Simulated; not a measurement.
# Ba3Cd2Sb4, PBE: a self-consistent calculation at fixed positions

Program: an electronic-structure code (development build), plane waves with its own PAW datasets. The cell matches entry 4306710 of the Crystallography Open Database, at 1.044 times its volume per atom.

## Input

Lengths are in Å, energies in eV and positions fractional. Keys for the starting density, mixing and convergence are left out.

```yaml
crystal:
  lattice:
    - [0.0, 4.937755, 0.0]
    - [9.046262, -2.468878, 0.0]
    - [2.946879, 0.0, -7.216071]
  atoms:
    - { symbol: Ba, position: [0.14194, 0.28388, 0.40969] }
    - { symbol: Ba, position: [0.85806, 0.71612, 0.59031] }
    - { symbol: Ba, position: [0.0, 0.0, 0.0] }
    - { symbol: Cd, position: [0.33167, 0.66334, 0.97174] }
    - { symbol: Cd, position: [0.66833, 0.33666, 0.02826] }
    - { symbol: Sb, position: [0.20771, 0.41542, 0.80346] }
    - { symbol: Sb, position: [0.79229, 0.58458, 0.19654] }
    - { symbol: Sb, position: [0.49775, 0.9955, 0.68486] }
    - { symbol: Sb, position: [0.50225, 0.0045, 0.31514] }
kpoints:
  mp_grid: { grid: [4, 2, 3], shift: [0.0, 0.5, 0.0] }
magnetization:
  spin_polarized: false
scf:
  occupations: { method: fermi_dirac }
  lower_state_search: "off"
hamiltonian:
  pseudopotentials: { kind: paw }
  xc: pbe
basis:
  ecutwfc: 420
```

## Result

- Free energy: -60302.6471 eV per cell, -6700.2941 eV per atom (its zero depends on the PAW datasets)
- Energy extrapolated to zero smearing: -60302.6213 eV per cell
- Valence electrons: 130
- k-points at the start of the run: 12
- Spin: not polarised

Electrons near each atom are the smooth valence density's integral over a sphere (radii in Å: Ba 1.40, Cd 1.40, Sb 1.40). The spheres may overlap, only waves up to 11 Å⁻¹ are summed, and the values aren't ionic charges.

| Atom | Electrons |
|---|---|
| Ba 1 | 7.34 |
| Ba 2 | 7.34 |
| Ba 3 | 7.38 |
| Cd 4 | 18.70 |
| Cd 5 | 18.70 |
| Sb 6 | 13.15 |
| Sb 7 | 13.15 |
| Sb 8 | 13.15 |
| Sb 9 | 13.15 |

Long-wave Fourier components of the smooth valence density, as its integral over the cell times exp(-iG·r), in electrons:

| h k l | d, Å | Re | Im |
|---|---|---|---|
| 0 1 0 | 8.375 | -10.9 | 0.00 |
| 0 0 1 | 7.216 | 29.1 | 0.00 |
| 0 1 1 | 6.909 | -28.0 | 0.00 |
| 1 0 0 | 4.736 | -20.1 | 0.00 |
| 1 -1 0 | 4.736 | -20.1 | 0.00 |
| 0 1 -1 | 4.664 | -24.3 | 0.00 |
| 0 2 1 | 4.419 | -18.4 | 0.00 |
| 0 2 0 | 4.187 | 13.9 | 0.00 |
| 1 0 1 | 4.169 | 16.2 | 0.00 |
| 1 -1 -1 | 4.169 | 16.2 | 0.00 |
| 0 1 2 | 3.891 | -4.49 | 0.00 |
| 1 -1 1 | 3.779 | -25.1 | 0.00 |
| 1 0 -1 | 3.779 | -25.1 | 0.00 |
| 1 1 0 | 3.699 | -8.83 | 0.00 |

This state isn't known to be the ground state.
